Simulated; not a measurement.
# NEu, HSE06: a self-consistent calculation at fixed positions

Program: an electronic-structure code (development build), plane waves with its own PAW datasets. The cell is a known structure type with other elements put in, at an estimated volume. It was generated, and needn't be a real material.

## Input

Lengths are in Å, energies in eV and positions fractional. Keys for the starting density, mixing and convergence are left out.

```yaml
crystal:
  lattice:
    - [0.0, 2.626865, 2.626865]
    - [2.626865, 0.0, 2.626865]
    - [2.626865, 2.626865, 0.0]
  atoms:
    - { symbol: "N", position: [0.5, 0.5, 0.5] }
    - { symbol: Eu, position: [0.0, 0.0, 0.0], spin: 7.0 }
kpoints:
  mp_grid: { grid: [4, 4, 4], shift: [0, 0, 0] }
magnetization:
  spin_polarized: true
scf:
  occupations: { method: fermi_dirac }
hamiltonian:
  pseudopotentials: { kind: paw }
  xc: hse06
basis:
  ecutwfc: 420
```

## Result

The hybrid ran on the mesh above. Its free energy and density were then corrected to a 6×6×6 mesh, by adding the change that a PBE run showed between the two meshes.

- Free energy: -9153.9953 eV per cell, -4576.9977 eV per atom (its zero depends on the PAW datasets)
- Valence electrons: 22
- Spin: collinear
- Total spin moment of the cell: about 6.0 μB

Electrons near each atom are the smooth valence density's integral over a sphere (radii in Å: N 1.02, Eu 1.40). The spheres may overlap, only waves up to 11 Å⁻¹ are summed, and the values aren't ionic charges. The spin moments are the program's own, from other spheres that don't overlap.

| Atom | Electrons | Spin moment, μB |
|---|---|---|
| N 1 | 4.71 | -0.18 |
| Eu 2 | 14.55 | 6.04 |

Long-wave Fourier components of the smooth valence density, as its integral over the cell times exp(-iG·r), in electrons:

| h k l | d, Å | Re | Im |
|---|---|---|---|
| 0 0 1 | 3.033 | 6.05 | 0.00 |
| 0 1 0 | 3.033 | 6.05 | 0.00 |
| 1 0 0 | 3.033 | 6.04 | 0.00 |
| 1 1 1 | 3.033 | 6.05 | 0.00 |
| 0 1 1 | 2.627 | 11.5 | 0.00 |
| 1 0 1 | 2.627 | 11.5 | 0.00 |
| 1 1 0 | 2.627 | 11.5 | 0.00 |
| 0 1 -1 | 1.857 | 6.78 | 0.00 |
| 1 0 -1 | 1.857 | 6.80 | 0.00 |
| 1 1 2 | 1.857 | 6.78 | 0.00 |
| 1 2 1 | 1.857 | 6.78 | 0.00 |
| 1 -1 0 | 1.857 | 6.80 | 0.00 |
| 2 1 1 | 1.857 | 6.80 | 0.00 |
| 0 1 2 | 1.584 | 2.58 | 0.00 |

This state isn't known to be the ground state.
